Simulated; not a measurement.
# Co2Cr4, r2SCAN: a self-consistent calculation at fixed positions

Program: an electronic-structure code (development build), plane waves with its own PAW datasets. The cell is disordered. It was generated, and needn't be a real material.

## Input

Lengths are in Å, energies in eV and positions fractional. Keys for the starting density, mixing and convergence are left out.

```yaml
crystal:
  lattice:
    - [5.255454, -1.349313, -0.282438]
    - [-0.062757, 5.514787, -0.754575]
    - [0.417197, 1.554056, 5.034322]
  atoms:
    - { symbol: Co, position: [0.891208, 0.068436, 0.973383] }
    - { symbol: Co, position: [0.454045, 0.6987, 0.148538] }
    - { symbol: Cr, position: [0.395062, 0.17407, 0.209715] }
    - { symbol: Cr, position: [0.177066, 0.830335, 0.679529] }
    - { symbol: Cr, position: [0.936209, 0.440208, 0.322266] }
    - { symbol: Cr, position: [0.458905, 0.430478, 0.671489] }
kpoints:
  mp_grid: { grid: [4, 4, 4], shift: [0.0, 0.5, 0.5] }
magnetization:
  spin_polarized: false
scf:
  occupations: { method: fermi_dirac, width: 0.0913 }
  lower_state_search: "off"
hamiltonian:
  pseudopotentials: { kind: paw }
  xc: r2scan
basis:
  ecutwfc: 500
```

## Result

- Free energy: -23772.6394 eV per cell, -3962.1066 eV per atom (its zero depends on the PAW datasets)
- Energy extrapolated to zero smearing: -23772.3373 eV per cell
- Valence electrons: 90
- k-points at the start of the run: 32
- Spin: not polarised

Electrons near each atom are the smooth valence density's integral over a sphere (radii in Å: Co 1.39, Cr 1.40). The spheres may overlap, only waves up to 11 Å⁻¹ are summed, and the values aren't ionic charges.

| Atom | Electrons |
|---|---|
| Co 1 | 15.91 |
| Co 2 | 16.05 |
| Cr 3 | 12.71 |
| Cr 4 | 12.59 |
| Cr 5 | 12.56 |
| Cr 6 | 12.62 |

Long-wave Fourier components of the smooth valence density, as its integral over the cell times exp(-iG·r), in electrons:

| h k l | d, Å | Re | Im |
|---|---|---|---|
| 0 1 0 | 5.325 | -1.72 | -1.59 |
| 1 0 0 | 5.261 | -7.60 | -11.3 |
| 0 0 1 | 5.216 | 11.0 | -10.7 |
| 1 -1 0 | 4.310 | 2.35 | 5.04 |
| 0 1 1 | 4.053 | 12.5 | 5.71 |
| 1 0 -1 | 3.715 | -4.54 | 1.11 |
| 1 0 1 | 3.693 | 2.96 | 15.1 |
| 1 -1 -1 | 3.558 | 0.85 | 10.6 |
| 0 1 -1 | 3.467 | 22.1 | -6.09 |
| 1 1 0 | 3.353 | 21.9 | -4.34 |
| 1 -1 1 | 3.128 | 16.0 | 31.6 |
| 1 1 1 | 2.949 | -5.74 | 22.6 |
| 1 1 -1 | 2.708 | 24.0 | -24.8 |
| 0 2 0 | 2.663 | 0.57 | -3.27 |

This state isn't known to be the ground state.
